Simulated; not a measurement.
# SnTiCo, PBEsol +U with spin-orbit coupling: a self-consistent calculation at fixed positions

Program: an electronic-structure code (development build), plane waves with its own PAW datasets. The cell matches entry 1540334 of the Crystallography Open Database, at 0.983 times its volume per atom.

## Input

Lengths are in Å, energies in eV and positions fractional. Keys for the starting density, mixing and convergence are left out.

```yaml
crystal:
  lattice:
    - [0.0, 2.98769833, 2.98769833]
    - [2.98769833, 0.0, 2.98769833]
    - [2.98769833, 2.98769833, 0.0]
  atoms:
    - { symbol: Sn, position: [0.5, 0.5, 0.5] }
    - { symbol: Ti, position: [0.25, 0.25, 0.25], spin: 1, spin_axis: [1.0, 0.0, 0.0] }
    - { symbol: Co, position: [0.0, 0.0, 0.0], spin: 3, spin_axis: [-0.5, 0.86602, 0.0] }
kpoints:
  mp_grid: { grid: [5, 5, 5], shift: [0.0, 0.0, 0.0] }
magnetization:
  noncollinear: true
  spin_orbit: true
scf:
  occupations: { method: fermi_dirac }
hamiltonian:
  pseudopotentials: { kind: paw_fr }
  xc: pbesol
  hubbard:
    projectors: all-electron-ortho-atomic
    sites:
      - { species: Co, l: d, u_eff: 6.53 }
      - { species: Ti, l: d, u_eff: 1.1 }
basis:
  ecutwfc: 420
```

## Result

- Free energy: -13514.2189 eV per cell, -4504.7396 eV per atom (its zero depends on the PAW datasets)
- Energy extrapolated to zero smearing: -13514.1915 eV per cell
- Valence electrons: 43
- k-points at the start of the run: 75
- Spin: spinor wavefunctions
- Total spin moment of the cell: about (-0.9, 1.6, 0.0) μB

Electrons near each atom are the smooth valence density's integral over a sphere (radii in Å: Sn 1.40, Ti 1.40, Co 1.39). The spheres may overlap, only waves up to 11 Å⁻¹ are summed, and the values aren't ionic charges. The spin moments are the program's own, under a smooth weight round each atom that overlaps its neighbours', so an atom can show some of a neighbour's spin and they needn't add up to the total.

| Atom | Electrons | Spin moment (x, y, z), μB |
|---|---|---|
| Sn 1 | 12.66 | 0.01, -0.01, 0.00 |
| Ti 2 | 11.26 | 0.02, -0.04, 0.00 |
| Co 3 | 16.56 | -0.90, 1.57, 0.00 |

Eigenvalues of the Hubbard occupation matrices (spin and orbital together):

- Ti 2 3d: 0.17 0.17 0.20 0.20 0.37 0.37 0.40 0.40 0.40 0.40
- Co 3 3d: 0.06 0.06 0.93 0.93 0.93 0.96 0.96 0.96 0.98 0.98

Long-wave Fourier components of the smooth valence density, as its integral over the cell times exp(-iG·r), in electrons:

| h k l | d, Å | Re | Im |
|---|---|---|---|
| 1 1 1 | 3.450 | 4.28 | 8.02 |
| 0 0 1 | 3.450 | 4.28 | -8.02 |
| 0 1 0 | 3.450 | 4.28 | -8.02 |
| 1 0 0 | 3.450 | 4.28 | -8.02 |
| 0 1 1 | 2.988 | 13.4 | 0.00 |
| 1 0 1 | 2.988 | 13.4 | 0.00 |
| 1 1 0 | 2.988 | 13.4 | 0.00 |
| 1 2 1 | 2.113 | 20.8 | 0.00 |
| 2 1 1 | 2.113 | 20.8 | 0.00 |
| 0 1 -1 | 2.113 | 20.8 | 0.00 |
| 1 0 -1 | 2.113 | 20.8 | 0.00 |
| 1 1 2 | 2.113 | 20.8 | 0.00 |
| 1 -1 0 | 2.113 | 20.8 | 0.00 |
| 0 1 2 | 1.802 | 4.28 | 4.13 |

This state isn't known to be the ground state.
